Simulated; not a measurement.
# Zn2H2Br2O2, PBE: a self-consistent calculation at fixed positions

Program: an electronic-structure code (development build), plane waves with its own PAW datasets. The cell is a known structure type with other elements put in, at an estimated volume. It was generated, and needn't be a real material.

## Input

Lengths are in Å, energies in eV and positions fractional. Keys for the starting density, mixing and convergence are left out.

```yaml
crystal:
  lattice:
    - [3.495354, 0.0, 0.0]
    - [0.0, 3.495354, 0.0]
    - [0.0, 0.0, 9.719559]
  atoms:
    - { symbol: Zn, position: [0.25, 0.25, 0.8912] }
    - { symbol: Zn, position: [0.75, 0.75, 0.1088] }
    - { symbol: H, position: [0.25, 0.25, 0.3447] }
    - { symbol: H, position: [0.75, 0.75, 0.6553] }
    - { symbol: Br, position: [0.25, 0.25, 0.596] }
    - { symbol: Br, position: [0.75, 0.75, 0.404] }
    - { symbol: O, position: [0.75, 0.25, 0.0] }
    - { symbol: O, position: [0.25, 0.75, 0.0] }
kpoints:
  mp_grid: { grid: [5, 5, 2], shift: [0.0, 0.0, 0.0] }
magnetization:
  spin_polarized: false
scf:
  occupations: { method: gaussian, width: 0.1008 }
  lower_state_search: "off"
hamiltonian:
  pseudopotentials: { kind: paw }
  xc: pbe
basis:
  ecutwfc: 420
```

## Result

- Free energy: -13364.7171 eV per cell, -1670.5896 eV per atom (its zero depends on the PAW datasets)
- Energy extrapolated to zero smearing: -13364.7082 eV per cell
- Valence electrons: 52
- k-points at the start of the run: 12
- Spin: not polarised

Electrons near each atom are the smooth valence density's integral over a sphere (radii in Å: Zn 1.40, H 0.66, Br 1.40, O 0.95). The spheres may overlap, only waves up to 11 Å⁻¹ are summed, and the values aren't ionic charges.

| Atom | Electrons |
|---|---|
| Zn 1 | 11.43 |
| Zn 2 | 11.43 |
| H 3 | 0.42 |
| H 4 | 0.42 |
| Br 5 | 5.91 |
| Br 6 | 5.91 |
| O 7 | 5.61 |
| O 8 | 5.61 |

Long-wave Fourier components of the smooth valence density, as its integral over the cell times exp(-iG·r), in electrons:

| h k l | d, Å | Re | Im |
|---|---|---|---|
| 0 0 1 | 9.720 | 17.9 | 0.00 |
| 0 0 2 | 4.860 | 17.9 | 0.00 |
| 0 1 1 | 3.289 | 13.8 | 0.00 |
| 0 1 -1 | 3.289 | -13.8 | 0.00 |
| 1 0 1 | 3.289 | 13.8 | 0.00 |
| 1 0 -1 | 3.289 | -13.8 | 0.00 |
| 0 0 3 | 3.240 | 4.25 | 0.00 |
| 0 1 2 | 2.838 | 12.2 | 0.00 |
| 0 1 -2 | 2.838 | -12.2 | 0.00 |
| 1 0 2 | 2.838 | 12.2 | 0.00 |
| 1 0 -2 | 2.838 | -12.2 | 0.00 |
| 1 1 0 | 2.472 | -11.7 | 0.00 |
| 1 -1 0 | 2.472 | 11.7 | 0.00 |
| 0 0 4 | 2.430 | -9.36 | 0.00 |

This state isn't known to be the ground state.
